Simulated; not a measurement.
# NiF6Bi2Na, r2SCAN: a self-consistent calculation at fixed positions

Program: an electronic-structure code (development build), plane waves with its own PAW datasets. The cell is a known structure type with other elements put in, then strained and with its atoms displaced. It was generated, and needn't be a real material.

## Input

Lengths are in Å, energies in eV and positions fractional. Keys for the starting density, mixing and convergence are left out.

```yaml
crystal:
  lattice:
    - [-0.054407, 4.057949, 4.091068]
    - [3.862436, 0.00125, 4.035411]
    - [3.892314, 4.03217, -0.028628]
  atoms:
    - { symbol: Ni, position: [0.001441, 0.010514, 0.988013] }
    - { symbol: F, position: [0.757727, 0.24236, 0.226264] }
    - { symbol: F, position: [0.216546, 0.777004, 0.235803] }
    - { symbol: F, position: [0.220793, 0.78273, 0.772168] }
    - { symbol: F, position: [0.767496, 0.219714, 0.788852] }
    - { symbol: F, position: [0.249459, 0.196256, 0.774629] }
    - { symbol: F, position: [0.766045, 0.771283, 0.21878] }
    - { symbol: Bi, position: [0.235824, 0.245002, 0.262878] }
    - { symbol: Bi, position: [0.743127, 0.750745, 0.760139] }
    - { symbol: Na, position: [0.513801, 0.503597, 0.502633] }
kpoints:
  mp_grid: { grid: [4, 4, 4], shift: [0.5, 0.0, 0.0] }
magnetization:
  spin_polarized: true
scf:
  occupations: { method: fermi_dirac }
hamiltonian:
  pseudopotentials: { kind: paw }
  xc: r2scan
basis:
  ecutwfc: 500
```

## Result

- Free energy: -37013.8317 eV per cell, -3701.3832 eV per atom (its zero depends on the PAW datasets)
- Energy extrapolated to zero smearing: -37013.7819 eV per cell
- Valence electrons: 99
- k-points at the start of the run: 32
- Spin: collinear
- Total spin moment of the cell: about 2.0 μB

Electrons near each atom are the smooth valence density's integral over a sphere (radii in Å: Ni 1.38, F 0.96, Bi 1.40, Na 1.40). The spheres may overlap, only waves up to 11 Å⁻¹ are summed, and the values aren't ionic charges. The spin moments are the program's own, from other spheres that don't overlap.

| Atom | Electrons | Spin moment, μB |
|---|---|---|
| Ni 1 | 19.70 | 1.61 |
| F 2 | 6.77 | 0.05 |
| F 3 | 6.75 | 0.05 |
| F 4 | 6.82 | 0.06 |
| F 5 | 6.80 | 0.05 |
| F 6 | 6.79 | 0.06 |
| F 7 | 6.74 | 0.04 |
| Bi 8 | 12.50 | -0.01 |
| Bi 9 | 12.49 | 0.01 |
| Na 10 | 8.72 | 0.00 |

Long-wave Fourier components of the smooth valence density, as its integral over the cell times exp(-iG·r), in electrons:

| h k l | d, Å | Re | Im |
|---|---|---|---|
| 1 0 0 | 4.679 | 12.6 | 0.74 |
| 0 0 1 | 4.639 | 13.8 | 1.18 |
| 1 1 1 | 4.594 | 12.5 | 1.03 |
| 0 1 0 | 4.593 | 15.1 | -0.65 |
| 1 1 0 | 4.077 | 15.1 | -3.57 |
| 1 0 1 | 4.044 | 15.1 | 1.22 |
| 0 1 1 | 3.904 | 15.2 | 2.53 |
| 2 1 1 | 2.881 | 24.5 | -0.36 |
| 0 1 -1 | 2.862 | 25.3 | -3.20 |
| 1 0 -1 | 2.850 | 24.1 | 1.88 |
| 1 -1 0 | 2.817 | 24.2 | -2.37 |
| 1 1 2 | 2.800 | 24.3 | 1.09 |
| 1 2 1 | 2.790 | 24.5 | -2.46 |
| 2 1 0 | 2.467 | 4.52 | 0.23 |

This state isn't known to be the ground state.
